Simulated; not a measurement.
# Fe5Dy, a composed functional: a self-consistent calculation at fixed positions

Program: an electronic-structure code (development build), plane waves with its own PAW datasets. The cell is strained, with displaced atoms. It was generated, and needn't be a real material.

## Input

Lengths are in Å, energies in eV and positions fractional. Keys for the starting density, mixing and convergence are left out.

```yaml
crystal:
  lattice:
    - [2.450847, 4.17982, -0.032202]
    - [-2.397625, 4.149093, -0.014152]
    - [-0.015103, -0.022393, 4.181256]
  atoms:
    - { symbol: Fe, position: [0.300357, 0.372295, 0.012495] }
    - { symbol: Fe, position: [0.672372, 0.658049, 0.958388] }
    - { symbol: Fe, position: [0.482611, 0.540632, 0.507643] }
    - { symbol: Fe, position: [0.463135, 0.067549, 0.403823] }
    - { symbol: Fe, position: [0.939045, 0.517446, 0.401175] }
    - { symbol: Dy, position: [0.043288, 0.989527, 0.012519] }
kpoints:
  mp_grid: { grid: [4, 4, 4], shift: [0.0, 0.5, 0.5] }
magnetization:
  spin_polarized: false
scf:
  occupations: { method: fermi_dirac }
  lower_state_search: standard
hamiltonian:
  pseudopotentials: { kind: paw }
  xc: { exchange: r2scan, correlation: pbesol }
basis:
  ecutwfc: 500
```

## Result

- Free energy: -33068.2754 eV per cell, -5511.3792 eV per atom (its zero depends on the PAW datasets)
- Energy extrapolated to zero smearing: -33068.0234 eV per cell
- Valence electrons: 100
- k-points at the start of the run: 32
- Spin: not polarised

Electrons near each atom are the smooth valence density's integral over a sphere (radii in Å: Fe 1.40, Dy 1.40). The spheres may overlap, only waves up to 11 Å⁻¹ are summed, and the values aren't ionic charges.

| Atom | Electrons |
|---|---|
| Fe 1 | 16.27 |
| Fe 2 | 16.13 |
| Fe 3 | 16.11 |
| Fe 4 | 16.19 |
| Fe 5 | 16.29 |
| Dy 6 | 18.06 |

Long-wave Fourier components of the smooth valence density, as its integral over the cell times exp(-iG·r), in electrons:

| h k l | d, Å | Re | Im |
|---|---|---|---|
| 1 0 0 | 4.213 | -9.50 | -4.59 |
| 0 0 1 | 4.181 | 6.35 | -13.5 |
| 0 1 0 | 4.167 | -15.3 | 1.94 |
| 1 1 0 | 4.164 | -10.4 | -6.03 |
| 1 0 -1 | 2.985 | 17.9 | -2.07 |
| 1 1 -1 | 2.966 | 5.68 | -11.1 |
| 0 1 1 | 2.953 | 4.98 | 0.07 |
| 1 0 1 | 2.950 | 12.4 | -6.94 |
| 0 1 -1 | 2.950 | 15.3 | 3.67 |
| 1 1 1 | 2.934 | 11.0 | 11.5 |
| 1 -1 0 | 2.424 | 21.4 | -7.33 |
| 2 1 0 | 2.422 | 21.1 | -8.61 |
| 1 2 0 | 2.396 | 22.1 | 7.70 |
| 2 1 -1 | 2.108 | 35.6 | 1.36 |

This state isn't known to be the ground state.
